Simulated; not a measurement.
# K2F6RhNa, r2SCAN: a self-consistent calculation at fixed positions

Program: an electronic-structure code (development build), plane waves with its own PAW datasets. The cell is a slab in vacuum. It was generated, and needn't be a real material.

## Input

Lengths are in Å, energies in eV and positions fractional. Keys for the starting density, mixing and convergence are left out.

```yaml
crystal:
  lattice:
    - [8.334387, 0.0, 0.0]
    - [0.192272, -5.922326, 0.0]
    - [0.0, 0.0, 10.280796]
  atoms:
    - { symbol: K, position: [0.154911, 0.40629, 0.056763] }
    - { symbol: K, position: [0.650638, 0.404684, 0.040469] }
    - { symbol: F, position: [0.110309, 0.857353, 0.078287] }
    - { symbol: F, position: [0.902688, 0.091765, 0.21665] }
    - { symbol: F, position: [0.642271, 0.907267, 0.057402] }
    - { symbol: F, position: [0.373607, 0.113585, 0.233338] }
    - { symbol: F, position: [0.389323, 0.659518, 0.218704] }
    - { symbol: F, position: [0.894257, 0.656281, 0.208428] }
    - { symbol: Rh, position: [0.883643, 0.891301, 0.051182], spin: 1.0 }
    - { symbol: Na, position: [0.393137, 0.852484, 0.086095] }
kpoints:
  mp_grid: { grid: [2, 3, 1], shift: [0.5, 0.0, 0.0] }
magnetization:
  spin_polarized: true
scf:
  occupations: { method: fermi_dirac, width: 0.0248 }
hamiltonian:
  pseudopotentials: { kind: paw }
  xc: r2scan
basis:
  ecutwfc: 500
```

## Result

- Free energy: -15845.3793 eV per cell, -1584.5379 eV per atom (its zero depends on the PAW datasets)
- Energy extrapolated to zero smearing: -15845.3661 eV per cell
- Valence electrons: 86
- k-points at the start of the run: 3
- Spin: collinear
- Total spin moment of the cell: about 2.0 μB

Electrons near each atom are the smooth valence density's integral over a sphere (radii in Å: K 1.40, F 0.96, Rh 1.40, Na 1.40). The spheres may overlap, only waves up to 11 Å⁻¹ are summed, and the values aren't ionic charges. The spin moments are the program's own, from other spheres that don't overlap.

| Atom | Electrons | Spin moment, μB |
|---|---|---|
| K 1 | 7.78 | 0.00 |
| K 2 | 7.77 | 0.00 |
| F 3 | 6.73 | 0.01 |
| F 4 | 6.60 | 0.19 |
| F 5 | 6.71 | 0.02 |
| F 6 | 6.54 | 0.36 |
| F 7 | 6.66 | 0.20 |
| F 8 | 6.61 | 0.12 |
| Rh 9 | 16.12 | 0.73 |
| Na 10 | 9.05 | 0.00 |

Long-wave Fourier components of the smooth valence density, as its integral over the cell times exp(-iG·r), in electrons:

| h k l | d, Å | Re | Im |
|---|---|---|---|
| 0 0 1 | 10.281 | 55.8 | -48.2 |
| 1 0 0 | 8.330 | 6.80 | 4.90 |
| 1 0 1 | 6.472 | 4.94 | 4.73 |
| 1 0 -1 | 6.472 | 8.12 | 9.17 |
| 0 1 0 | 5.922 | 17.3 | 19.8 |
| 0 0 2 | 5.140 | 10.5 | -43.1 |
| 0 1 1 | 5.132 | 22.6 | 6.11 |
| 0 1 -1 | 5.132 | 1.87 | 25.1 |
| 1 1 0 | 4.902 | 2.64 | 9.24 |
| 1 -1 0 | 4.755 | 7.26 | 2.14 |
| 1 1 1 | 4.425 | 4.00 | 8.19 |
| 1 1 -1 | 4.425 | 0.94 | 10.3 |
| 1 0 2 | 4.375 | 5.22 | 4.02 |
| 1 0 -2 | 4.375 | 3.21 | 12.9 |

This state isn't known to be the ground state.
